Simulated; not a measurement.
# Fe2BaP2Te4, r2SCAN: a self-consistent calculation at fixed positions

Program: an electronic-structure code (development build), plane waves with its own PAW datasets. The cell is a stack of two films. It was generated, and needn't be a real material.

## Input

Lengths are in Å, energies in eV and positions fractional. Keys for the starting density, mixing and convergence are left out.

```yaml
crystal:
  lattice:
    - [4.356646, -0.041794, -0.147395]
    - [2.115598, 6.400731, 0.057401]
    - [-0.314286, 0.186258, 8.977497]
  atoms:
    - { symbol: Fe, position: [0.523994, 0.442372, 0.084242] }
    - { symbol: Fe, position: [0.075523, 0.569831, 0.278203] }
    - { symbol: Ba, position: [0.269638, 0.976637, 0.160534] }
    - { symbol: P, position: [0.648604, 0.342851, 0.350174] }
    - { symbol: P, position: [0.017214, 0.603009, 0.053262] }
    - { symbol: Te, position: [0.785259, 0.422421, 0.796155] }
    - { symbol: Te, position: [0.901, 0.084841, 0.51531] }
    - { symbol: Te, position: [0.470919, 0.022253, 0.837032] }
    - { symbol: Te, position: [0.189673, 0.513303, 0.516477] }
kpoints:
  mp_grid: { grid: [4, 3, 2], shift: [0.0, 0.0, 0.5] }
magnetization:
  spin_polarized: false
scf:
  occupations: { method: fermi_dirac }
  lower_state_search: "off"
hamiltonian:
  pseudopotentials: { kind: paw }
  xc: r2scan
basis:
  ecutwfc: 500
```

## Result

- Free energy: -44429.7751 eV per cell, -4936.6417 eV per atom (its zero depends on the PAW datasets)
- Energy extrapolated to zero smearing: -44429.6129 eV per cell
- Valence electrons: 116
- k-points at the start of the run: 12
- Spin: not polarised

Electrons near each atom are the smooth valence density's integral over a sphere (radii in Å: Fe 1.40, Ba 1.40, P 1.39, Te 1.40). The spheres may overlap, only waves up to 11 Å⁻¹ are summed, and the values aren't ionic charges.

| Atom | Electrons |
|---|---|
| Fe 1 | 15.60 |
| Fe 2 | 16.27 |
| Ba 3 | 7.37 |
| P 4 | 4.75 |
| P 5 | 4.92 |
| Te 6 | 13.90 |
| Te 7 | 14.22 |
| Te 8 | 13.99 |
| Te 9 | 14.29 |

Long-wave Fourier components of the smooth valence density, as its integral over the cell times exp(-iG·r), in electrons:

| h k l | d, Å | Re | Im |
|---|---|---|---|
| 0 0 1 | 8.956 | -0.88 | -5.14 |
| 0 1 0 | 6.417 | -25.3 | -13.1 |
| 0 1 1 | 5.318 | 8.51 | 18.0 |
| 0 1 -1 | 5.120 | -12.5 | -14.4 |
| 0 0 2 | 4.478 | 1.04 | 1.47 |
| 1 0 0 | 4.140 | 4.10 | -2.35 |
| 1 1 0 | 4.097 | 5.23 | 10.6 |
| 1 0 -1 | 3.875 | -12.6 | 14.3 |
| 1 1 -1 | 3.800 | -21.4 | -9.08 |
| 0 1 2 | 3.744 | 4.79 | 1.76 |
| 1 1 1 | 3.655 | 13.7 | -20.9 |
| 1 0 1 | 3.651 | -42.8 | -5.24 |
| 0 1 -2 | 3.605 | 2.76 | -12.3 |
| 0 2 0 | 3.208 | 49.6 | -5.29 |

This state isn't known to be the ground state.
